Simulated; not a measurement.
# O16S4Cd4, r2SCAN: a self-consistent calculation at fixed positions

Program: an electronic-structure code (development build), plane waves with its own PAW datasets. The cell is strained, with displaced atoms. It was generated, and needn't be a real material.

## Input

Lengths are in Å, energies in eV and positions fractional. Keys for the starting density, mixing and convergence are left out.

```yaml
crystal:
  lattice:
    - [9.396548, -0.001343, -0.061014]
    - [-0.000674, 4.920397, 0.105712]
    - [-0.042582, 0.1469, 6.695019]
  atoms:
    - { symbol: O, position: [0.182721, 0.667465, 9.4e-05] }
    - { symbol: O, position: [0.678507, 0.662981, 0.996892] }
    - { symbol: O, position: [0.323124, 0.175536, 0.496819] }
    - { symbol: O, position: [0.815382, 0.161199, 0.497868] }
    - { symbol: S, position: [0.332775, 0.716808, 0.002732] }
    - { symbol: S, position: [0.833893, 0.74152, 0.989236] }
    - { symbol: S, position: [0.16706, 0.228268, 0.492104] }
    - { symbol: S, position: [0.662846, 0.243962, 0.501606] }
    - { symbol: O, position: [0.351308, 0.029332, 0.010679] }
    - { symbol: O, position: [0.850224, 0.038133, 0.003615] }
    - { symbol: O, position: [0.146341, 0.536952, 0.497968] }
    - { symbol: O, position: [0.646455, 0.549285, 0.497071] }
    - { symbol: Cd, position: [0.073567, 0.250655, 0.993648] }
    - { symbol: Cd, position: [0.568537, 0.260705, 0.99379] }
    - { symbol: Cd, position: [0.427064, 0.742956, 0.500576] }
    - { symbol: Cd, position: [0.925236, 0.753651, 0.496187] }
    - { symbol: O, position: [0.403596, 0.60386, 0.180368] }
    - { symbol: O, position: [0.896541, 0.594935, 0.185152] }
    - { symbol: O, position: [0.401525, 0.607333, 0.817546] }
    - { symbol: O, position: [0.904907, 0.600182, 0.824744] }
    - { symbol: O, position: [0.101976, 0.086767, 0.680036] }
    - { symbol: O, position: [0.602675, 0.095197, 0.684499] }
    - { symbol: O, position: [0.098441, 0.112322, 0.333012] }
    - { symbol: O, position: [0.596601, 0.100573, 0.327983] }
kpoints:
  mp_grid: { grid: [2, 4, 3], shift: [0.0, 0.5, 0.0] }
magnetization:
  spin_polarized: false
scf:
  occupations: { method: fermi_dirac }
  lower_state_search: "off"
hamiltonian:
  pseudopotentials: { kind: paw }
  xc: r2scan
basis:
  ecutwfc: 500
```

## Result

- Free energy: -45786.8065 eV per cell, -1907.7836 eV per atom (its zero depends on the PAW datasets)
- Energy extrapolated to zero smearing: -45786.8065 eV per cell
- Valence electrons: 200
- k-points at the start of the run: 12
- Spin: not polarised

Electrons near each atom are the smooth valence density's integral over a sphere (radii in Å: O 0.95, S 1.32, Cd 1.40). The spheres may overlap, only waves up to 11 Å⁻¹ are summed, and the values aren't ionic charges.

| Atom | Electrons |
|---|---|
| O 1 | 6.02 |
| O 2 | 5.91 |
| O 3 | 5.93 |
| O 4 | 5.95 |
| S 5 | 10.01 |
| S 6 | 9.48 |
| S 7 | 10.05 |
| S 8 | 9.58 |
| O 9 | 5.86 |
| O 10 | 5.93 |
| O 11 | 5.87 |
| O 12 | 5.89 |
| Cd 13 | 18.40 |
| Cd 14 | 18.46 |
| Cd 15 | 18.46 |
| Cd 16 | 18.46 |
| O 17 | 6.02 |
| O 18 | 5.84 |
| O 19 | 5.91 |
| O 20 | 5.93 |
| O 21 | 5.88 |
| O 22 | 5.91 |
| O 23 | 6.11 |
| O 24 | 5.91 |

Long-wave Fourier components of the smooth valence density, as the integral over the cell of the density times exp(-iG·r), in electrons:

| h k l | d, Å | Re | Im |
|---|---|---|---|
| 1 0 0 | 9.396 | -1.00 | -0.28 |
| 0 0 1 | 6.690 | -0.70 | 0.62 |
| 1 0 -1 | 5.483 | -0.01 | -0.38 |
| 1 0 1 | 5.417 | -0.41 | -0.63 |
| 0 1 0 | 4.917 | -1.67 | 0.78 |
| 2 0 0 | 4.698 | 26.7 | 0.40 |
| 1 1 0 | 4.357 | 1.33 | 0.05 |
| 1 -1 0 | 4.356 | 2.65 | 0.67 |
| 0 1 1 | 4.047 | -6.69 | -25.0 |
| 0 1 -1 | 3.882 | -7.28 | -26.1 |
| 2 0 -1 | 3.868 | -1.89 | -17.5 |
| 2 0 1 | 3.822 | 2.61 | -16.1 |
| 1 -1 -1 | 3.727 | -0.61 | -0.79 |
| 1 1 1 | 3.706 | 0.06 | 0.15 |

This state isn't known to be the ground state.
